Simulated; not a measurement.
# Al2HgS4, PBE: a self-consistent calculation at fixed positions

Program: an electronic-structure code (development build), plane waves with its own PAW datasets. The cell is a known structure type with other elements put in, then strained and with its atoms displaced. It was generated, and needn't be a real material.

## Input

Lengths are in Å, energies in eV and positions fractional. Keys for the starting density, mixing and convergence are left out.

```yaml
crystal:
  lattice:
    - [-0.153335, 5.720519, 0.026029]
    - [5.076602, -0.153335, -0.118752]
    - [2.573354, 2.759105, -5.366134]
  atoms:
    - { symbol: Al, position: [0.734914, 0.242634, 0.517582] }
    - { symbol: Hg, position: [0.972716, 0.980297, 0.019858] }
    - { symbol: S, position: [0.425082, 0.420951, 0.70708] }
    - { symbol: S, position: [0.562481, 0.115145, 0.294761] }
    - { symbol: S, position: [0.814874, 0.835698, 0.754392] }
    - { symbol: S, position: [0.15102, 0.601277, 0.273663] }
    - { symbol: Al, position: [0.497213, 0.494602, 0.010125] }
kpoints:
  mp_grid: { grid: [4, 4, 4], shift: [0.0, 0.0, 0.0] }
magnetization:
  spin_polarized: false
scf:
  occupations: { method: gaussian, width: 0.0358 }
  lower_state_search: "off"
hamiltonian:
  pseudopotentials: { kind: paw }
  xc: pbe
basis:
  ecutwfc: 420
```

## Result

- Free energy: -18501.5359 eV per cell, -2643.0766 eV per atom (its zero depends on the PAW datasets)
- Energy extrapolated to zero smearing: -18501.5359 eV per cell
- Valence electrons: 50
- k-points at the start of the run: 36
- Spin: not polarised

Electrons near each atom are the smooth valence density's integral over a sphere (radii in Å: Al 1.40, Hg 1.40, S 1.32). The spheres may overlap, only waves up to 11 Å⁻¹ are summed, and the values aren't ionic charges.

| Atom | Electrons |
|---|---|
| Al 1 | 2.44 |
| Hg 2 | 18.53 |
| S 3 | 5.42 |
| S 4 | 5.39 |
| S 5 | 5.61 |
| S 6 | 5.37 |
| Al 7 | 2.76 |

Long-wave Fourier components of the smooth valence density, as its integral over the cell times exp(-iG·r), in electrons:

| h k l | d, Å | Re | Im |
|---|---|---|---|
| 0 0 1 | 5.316 | 13.7 | -1.93 |
| 1 0 0 | 5.048 | 10.8 | 4.48 |
| 1 0 1 | 5.018 | 12.7 | -0.64 |
| 0 1 1 | 4.654 | 13.6 | 1.34 |
| 0 1 0 | 4.498 | 12.7 | 1.96 |
| 1 -1 0 | 3.902 | 15.2 | 0.93 |
| 1 1 1 | 3.689 | 14.8 | 1.55 |
| 1 -1 -1 | 3.205 | 14.9 | -8.73 |
| 1 -1 1 | 3.089 | 13.9 | 9.81 |
| 1 1 2 | 3.070 | 13.9 | -10.0 |
| 1 0 -1 | 3.021 | 15.2 | 4.22 |
| 1 0 2 | 3.002 | 13.0 | -0.42 |
| 1 1 0 | 2.992 | 11.6 | 13.0 |
| 0 1 2 | 2.966 | 12.4 | -1.32 |

This state isn't known to be the ground state.
